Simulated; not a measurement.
# Ru2Pr2Zn2, PBE: a self-consistent calculation at fixed positions

Program: an electronic-structure code (development build), plane waves with its own PAW datasets. The cell is a known structure type with other elements put in, at an estimated volume. It was generated, and needn't be a real material.

## Input

Lengths are in Å, energies in eV and positions fractional. Keys for the starting density, mixing and convergence are left out.

```yaml
crystal:
  lattice:
    - [4.17891, 0.0, 0.0]
    - [0.0, 4.17891, 0.0]
    - [0.0, 0.0, 6.858517]
  atoms:
    - { symbol: Ru, position: [0.75, 0.25, 0.0] }
    - { symbol: Ru, position: [0.25, 0.75, 0.0] }
    - { symbol: Pr, position: [0.25, 0.25, 0.676] }
    - { symbol: Pr, position: [0.75, 0.75, 0.324] }
    - { symbol: Zn, position: [0.25, 0.25, 0.173] }
    - { symbol: Zn, position: [0.75, 0.75, 0.827] }
kpoints:
  mp_grid: { grid: [4, 4, 3], shift: [0.5, 0.5, 0.0] }
magnetization:
  spin_polarized: false
scf:
  occupations: { method: fermi_dirac }
  lower_state_search: "off"
hamiltonian:
  pseudopotentials: { kind: paw }
  xc: pbe
basis:
  ecutwfc: 420
```

## Result

- Free energy: -32263.8143 eV per cell, -5377.3024 eV per atom (its zero depends on the PAW datasets)
- Energy extrapolated to zero smearing: -32263.3970 eV per cell
- Valence electrons: 82
- k-points at the start of the run: 6
- Spin: not polarised

Electrons near each atom are the smooth valence density's integral over a sphere (radii in Å: Ru 1.40, Pr 1.40, Zn 1.40). The spheres may overlap, only waves up to 11 Å⁻¹ are summed, and the values aren't ionic charges.

| Atom | Electrons |
|---|---|
| Ru 1 | 15.40 |
| Ru 2 | 15.40 |
| Pr 3 | 10.47 |
| Pr 4 | 10.47 |
| Zn 5 | 11.96 |
| Zn 6 | 11.96 |

Long-wave Fourier components of the smooth valence density, as its integral over the cell times exp(-iG·r), in electrons:

| h k l | d, Å | Re | Im |
|---|---|---|---|
| 0 0 1 | 6.859 | 29.6 | 0.00 |
| 0 1 1 | 3.569 | -3.90 | 0.00 |
| 0 1 -1 | 3.569 | 3.90 | 0.00 |
| 1 0 1 | 3.569 | -3.90 | 0.00 |
| 1 0 -1 | 3.569 | 3.90 | 0.00 |
| 0 0 2 | 3.429 | 3.19 | 0.00 |
| 1 1 0 | 2.955 | -8.57 | 0.00 |
| 1 -1 0 | 2.955 | 8.57 | 0.00 |
| 1 1 1 | 2.714 | 14.4 | 0.00 |
| 1 1 -1 | 2.714 | 14.4 | 0.00 |
| 1 -1 1 | 2.714 | -14.4 | 0.00 |
| 1 -1 -1 | 2.714 | -14.4 | 0.00 |
| 0 1 2 | 2.651 | -20.1 | 0.00 |
| 0 1 -2 | 2.651 | 20.1 | 0.00 |

This state isn't known to be the ground state.
